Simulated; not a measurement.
# Ru2O4, r2SCAN +U: a self-consistent calculation at fixed positions

Program: an electronic-structure code (development build), plane waves with its own PAW datasets. The cell is a known structure type with other elements put in, at an estimated volume. It was generated, and needn't be a real material.

## Input

Lengths are in Å, energies in eV and positions fractional. Keys for the starting density, mixing and convergence are left out.

```yaml
crystal:
  lattice:
    - [4.53785643, 0.0, 0.0]
    - [0.0, 4.53785643, 0.0]
    - [0.0, 0.0, 2.98296753]
  atoms:
    - { symbol: Ru, position: [0.0, 0.0, 0.0], spin: 4.0 }
    - { symbol: Ru, position: [0.5, 0.5, 0.5], spin: -4.0 }
    - { symbol: O, position: [0.304, 0.304, 0.0] }
    - { symbol: O, position: [0.696, 0.696, 0.0] }
    - { symbol: O, position: [0.804, 0.196, 0.5] }
    - { symbol: O, position: [0.196, 0.804, 0.5] }
kpoints:
  mp_grid: { grid: [4, 4, 6], shift: [0.5, 0.5, 0.0] }
magnetization:
  spin_polarized: true
scf:
  occupations: { method: gaussian, width: 0.0127 }
hamiltonian:
  pseudopotentials: { kind: paw }
  xc: r2scan
  hubbard:
    projectors: all-electron-ortho-atomic
    sites: [{ species: Ru, l: d, u_eff: 3.38 }]
basis:
  ecutwfc: 500
```

## Result

- Free energy: -14047.0221 eV per cell, -2341.1704 eV per atom (its zero depends on the PAW datasets)
- Energy extrapolated to zero smearing: -14047.0221 eV per cell
- Valence electrons: 56
- k-points at the start of the run: 24
- Spin: collinear
- Total spin moment of the cell: about 0.0 μB

Electrons near each atom are the smooth valence density's integral over a sphere (radii in Å: Ru 1.40, O 0.95). The spheres may overlap, only waves up to 11 Å⁻¹ are summed, and the values aren't ionic charges. The spin moments are the program's own, from other spheres that don't overlap.

| Atom | Electrons | Spin moment, μB |
|---|---|---|
| Ru 1 | 15.90 | 1.12 |
| Ru 2 | 15.90 | -1.12 |
| O 3 | 5.84 | -0.02 |
| O 4 | 5.84 | -0.02 |
| O 5 | 5.84 | 0.02 |
| O 6 | 5.84 | 0.02 |

Long-wave Fourier components of the smooth valence density, as its integral over the cell times exp(-iG·r), in electrons:

| h k l | d, Å | Re | Im |
|---|---|---|---|
| 1 1 0 | 3.209 | 21.9 | 0.00 |
| 1 -1 0 | 3.209 | 21.9 | 0.00 |
| 0 1 1 | 2.493 | 10.5 | 0.00 |
| 0 1 -1 | 2.493 | 10.5 | 0.00 |
| 1 0 1 | 2.493 | 10.5 | 0.00 |
| 1 0 -1 | 2.493 | 10.5 | 0.00 |
| 0 2 0 | 2.269 | 3.05 | 0.00 |
| 2 0 0 | 2.269 | 3.05 | 0.00 |
| 1 1 1 | 2.185 | -11.9 | 0.00 |
| 1 1 -1 | 2.185 | -11.9 | 0.00 |
| 1 -1 1 | 2.185 | 11.9 | 0.00 |
| 1 -1 -1 | 2.185 | 11.9 | 0.00 |
| 1 2 0 | 2.029 | 7.54 | 0.00 |
| 1 -2 0 | 2.029 | -7.54 | 0.00 |

This state isn't known to be the ground state.
